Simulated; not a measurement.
# DyPd3, HSE06: a self-consistent calculation at fixed positions

Program: an electronic-structure code (development build), plane waves with its own PAW datasets. The cell is a known structure type with other elements put in, at an estimated volume. It was generated, and needn't be a real material.

## Input

Lengths are in Å, energies in eV and positions fractional. Keys for the starting density, mixing and convergence are left out.

```yaml
crystal:
  lattice:
    - [4.055817, 0.0, 0.0]
    - [0.0, 4.055817, 0.0]
    - [0.0, 0.0, 4.055817]
  atoms:
    - { symbol: Dy, position: [0.0, 0.0, 0.0] }
    - { symbol: Pd, position: [0.0, 0.5, 0.5] }
    - { symbol: Pd, position: [0.5, 0.0, 0.5] }
    - { symbol: Pd, position: [0.5, 0.5, 0.0] }
kpoints:
  mp_grid: { grid: [3, 3, 3], shift: [0, 0, 0] }
magnetization:
  spin_polarized: false
scf:
  occupations: { method: fermi_dirac }
hamiltonian:
  pseudopotentials: { kind: paw }
  xc: hse06
basis:
  ecutwfc: 420
```

## Result

The hybrid ran on the mesh above. Its free energy and density were then corrected to a 5×5×5 mesh, by adding the change that a PBE run showed between the two meshes.

- Free energy: -31529.1935 eV per cell, -7882.2984 eV per atom (its zero depends on the PAW datasets)
- Valence electrons: 74
- Spin: not polarised

Electrons near each atom are the smooth valence density's integral over a sphere (radii in Å: Dy 1.40, Pd 1.40). The spheres may overlap, only waves up to 11 Å⁻¹ are summed, and the values aren't ionic charges.

| Atom | Electrons |
|---|---|
| Dy 1 | 18.07 |
| Pd 2 | 17.44 |
| Pd 3 | 17.44 |
| Pd 4 | 17.44 |

Long-wave Fourier components of the smooth valence density, as its integral over the cell times exp(-iG·r), in electrons:

| h k l | d, Å | Re | Im |
|---|---|---|---|
| 0 0 1 | 4.056 | 0.96 | 0.00 |
| 0 1 0 | 4.056 | 0.96 | 0.00 |
| 1 0 0 | 4.056 | 0.96 | 0.00 |
| 0 1 1 | 2.868 | 0.95 | 0.00 |
| 0 1 -1 | 2.868 | 0.95 | 0.00 |
| 1 0 1 | 2.868 | 0.95 | 0.00 |
| 1 0 -1 | 2.868 | 0.95 | 0.00 |
| 1 1 0 | 2.868 | 0.95 | 0.00 |
| 1 -1 0 | 2.868 | 0.97 | 0.00 |
| 1 1 1 | 2.342 | 37.8 | 0.00 |
| 1 1 -1 | 2.342 | 37.8 | 0.00 |
| 1 -1 1 | 2.342 | 37.8 | 0.00 |
| 1 -1 -1 | 2.342 | 37.8 | 0.00 |
| 0 0 2 | 2.028 | 31.6 | 0.00 |

This state isn't known to be the ground state.
